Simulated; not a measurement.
# Sr2Co2O6, PBE +U: a self-consistent calculation at fixed positions

Program: an electronic-structure code (development build), plane waves with its own PAW datasets. The cell matches entry 1551939 of the Crystallography Open Database, at 1.011 times its volume per atom.

## Input

Lengths are in Å, energies in eV and positions fractional. Keys for the starting density, mixing and convergence are left out.

```yaml
crystal:
  lattice:
    - [3.84235675, 0.0, 0.0]
    - [0.0, 7.68471351, 0.0]
    - [0.0, 0.0, 3.84235675]
  atoms:
    - { symbol: Sr, position: [0.0, 0.0, 0.0] }
    - { symbol: Sr, position: [0.0, 0.5, 0.0] }
    - { symbol: Co, position: [0.5, 0.25, 0.5] }
    - { symbol: Co, position: [0.5, 0.75, 0.5] }
    - { symbol: O, position: [0.5, 0.25, 0.0] }
    - { symbol: O, position: [0.5, 0.75, 0.0] }
    - { symbol: O, position: [0.0, 0.25, 0.5] }
    - { symbol: O, position: [0.0, 0.75, 0.5] }
    - { symbol: O, position: [0.5, 0.0, 0.5] }
    - { symbol: O, position: [0.5, 0.5, 0.5] }
kpoints:
  mp_grid: { grid: [5, 3, 5], shift: [0.0, 0.0, 0.0] }
magnetization:
  spin_polarized: true
scf:
  occupations: { method: fermi_dirac }
hamiltonian:
  pseudopotentials: { kind: paw }
  xc: pbe
  hubbard:
    projectors: all-electron-ortho-atomic
    sites: [{ species: Co, l: d, u_eff: 2.74 }]
basis:
  ecutwfc: 420
```

## Result

- Free energy: -20743.6342 eV per cell, -2074.3634 eV per atom (its zero depends on the PAW datasets)
- Energy extrapolated to zero smearing: -20743.5380 eV per cell
- Valence electrons: 90
- k-points at the start of the run: 38 (the crystal's symmetry wasn't imposed)
- Spin: collinear
- Total spin moment of the cell: about 4.2 μB

Electrons near each atom are the smooth valence density's integral over a sphere (radii in Å: Sr 1.40, Co 1.39, O 0.95). The spheres may overlap, only waves up to 11 Å⁻¹ are summed, and the values aren't ionic charges. The spin moments are the program's own, from other spheres that don't overlap.

| Atom | Electrons | Spin moment, μB |
|---|---|---|
| Sr 1 | 8.01 | 0.01 |
| Sr 2 | 8.01 | 0.01 |
| Co 3 | 17.60 | 1.84 |
| Co 4 | 17.60 | 1.84 |
| O 5 | 5.64 | 0.04 |
| O 6 | 5.64 | 0.04 |
| O 7 | 5.64 | 0.04 |
| O 8 | 5.64 | 0.04 |
| O 9 | 5.65 | 0.04 |
| O 10 | 5.65 | 0.04 |

Long-wave Fourier components of the smooth valence density, as its integral over the cell times exp(-iG·r), in electrons:

| h k l | d, Å | Re | Im |
|---|---|---|---|
| 0 2 0 | 3.842 | -25.5 | 0.00 |
| 0 0 1 | 3.842 | -25.5 | 0.00 |
| 1 0 0 | 3.842 | -25.5 | 0.00 |
| 0 2 1 | 2.717 | 23.2 | 0.00 |
| 0 2 -1 | 2.717 | 23.2 | 0.00 |
| 1 2 0 | 2.717 | 23.2 | 0.00 |
| 1 -2 0 | 2.717 | 23.2 | 0.00 |
| 1 0 1 | 2.717 | 23.2 | 0.00 |
| 1 0 -1 | 2.717 | 23.2 | 0.00 |
| 1 1 1 | 2.562 | 0.00 | -0.06 |
| 1 1 -1 | 2.562 | 0.00 | 0.06 |
| 1 -1 1 | 2.562 | 0.00 | 0.06 |
| 1 -1 -1 | 2.562 | 0.00 | -0.06 |
| 1 2 1 | 2.218 | 5.80 | 0.00 |

This state isn't known to be the ground state.
